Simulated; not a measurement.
# Y3Sn6, PBE: a self-consistent calculation at fixed positions

Program: an electronic-structure code (development build), plane waves with its own PAW datasets. The cell is a known structure type with other elements put in, then strained and with its atoms displaced. It was generated, and needn't be a real material.

## Input

Lengths are in Å, energies in eV and positions fractional. Keys for the starting density, mixing and convergence are left out.

```yaml
crystal:
  lattice:
    - [5.672521, -0.031829, 0.123235]
    - [-2.863825, 5.115702, -0.078301]
    - [0.171662, -0.026835, 8.19556]
  atoms:
    - { symbol: "Y", position: [0.495144, 0.463987, 0.181036] }
    - { symbol: "Y", position: [0.032066, 0.464864, 0.809391] }
    - { symbol: "Y", position: [0.464864, 0.990713, 0.505443] }
    - { symbol: Sn, position: [0.742747, 0.109181, 0.143794] }
    - { symbol: Sn, position: [0.646587, 0.778767, 0.816817] }
    - { symbol: Sn, position: [0.887191, 0.713211, 0.495366] }
    - { symbol: Sn, position: [0.180985, 0.839393, 0.174891] }
    - { symbol: Sn, position: [0.359026, 0.190657, 0.86413] }
    - { symbol: Sn, position: [0.139739, 0.363351, 0.500097] }
kpoints:
  mp_grid: { grid: [4, 4, 3], shift: [0.0, 0.0, 0.5] }
magnetization:
  spin_polarized: false
scf:
  occupations: { method: fermi_dirac }
  lower_state_search: "off"
hamiltonian:
  pseudopotentials: { kind: paw }
  xc: pbe
basis:
  ecutwfc: 420
```

## Result

- Free energy: -47693.9934 eV per cell, -5299.3326 eV per atom (its zero depends on the PAW datasets)
- Energy extrapolated to zero smearing: -47693.8835 eV per cell
- Valence electrons: 117
- k-points at the start of the run: 26
- Spin: not polarised

Electrons near each atom are the smooth valence density's integral over a sphere (radii in Å: Y 1.40, Sn 1.40). The spheres may overlap, only waves up to 11 Å⁻¹ are summed, and the values aren't ionic charges.

| Atom | Electrons |
|---|---|
| Y 1 | 8.91 |
| Y 2 | 8.97 |
| Y 3 | 8.92 |
| Sn 4 | 12.29 |
| Sn 5 | 12.25 |
| Sn 6 | 12.32 |
| Sn 7 | 12.32 |
| Sn 8 | 12.30 |
| Sn 9 | 12.36 |

Long-wave Fourier components of the smooth valence density, as its integral over the cell times exp(-iG·r), in electrons:

| h k l | d, Å | Re | Im |
|---|---|---|---|
| 0 0 1 | 8.190 | -0.34 | 0.09 |
| 0 1 0 | 5.099 | 3.17 | 2.28 |
| 1 -1 0 | 4.978 | -0.89 | -1.00 |
| 1 0 0 | 4.932 | -1.95 | -3.72 |
| 0 1 -1 | 4.341 | 6.26 | 0.33 |
| 1 -1 1 | 4.332 | -5.66 | 6.35 |
| 0 1 1 | 4.317 | 8.12 | -12.9 |
| 1 0 1 | 4.290 | -13.5 | 1.02 |
| 1 -1 -1 | 4.179 | 6.70 | -9.10 |
| 1 0 -1 | 4.163 | -12.7 | 3.95 |
| 0 0 2 | 4.095 | 1.10 | -0.98 |
| 1 -1 2 | 3.227 | 0.80 | 9.40 |
| 1 0 2 | 3.205 | 12.2 | -5.56 |
| 0 1 -2 | 3.203 | -1.84 | 2.35 |

This state isn't known to be the ground state.
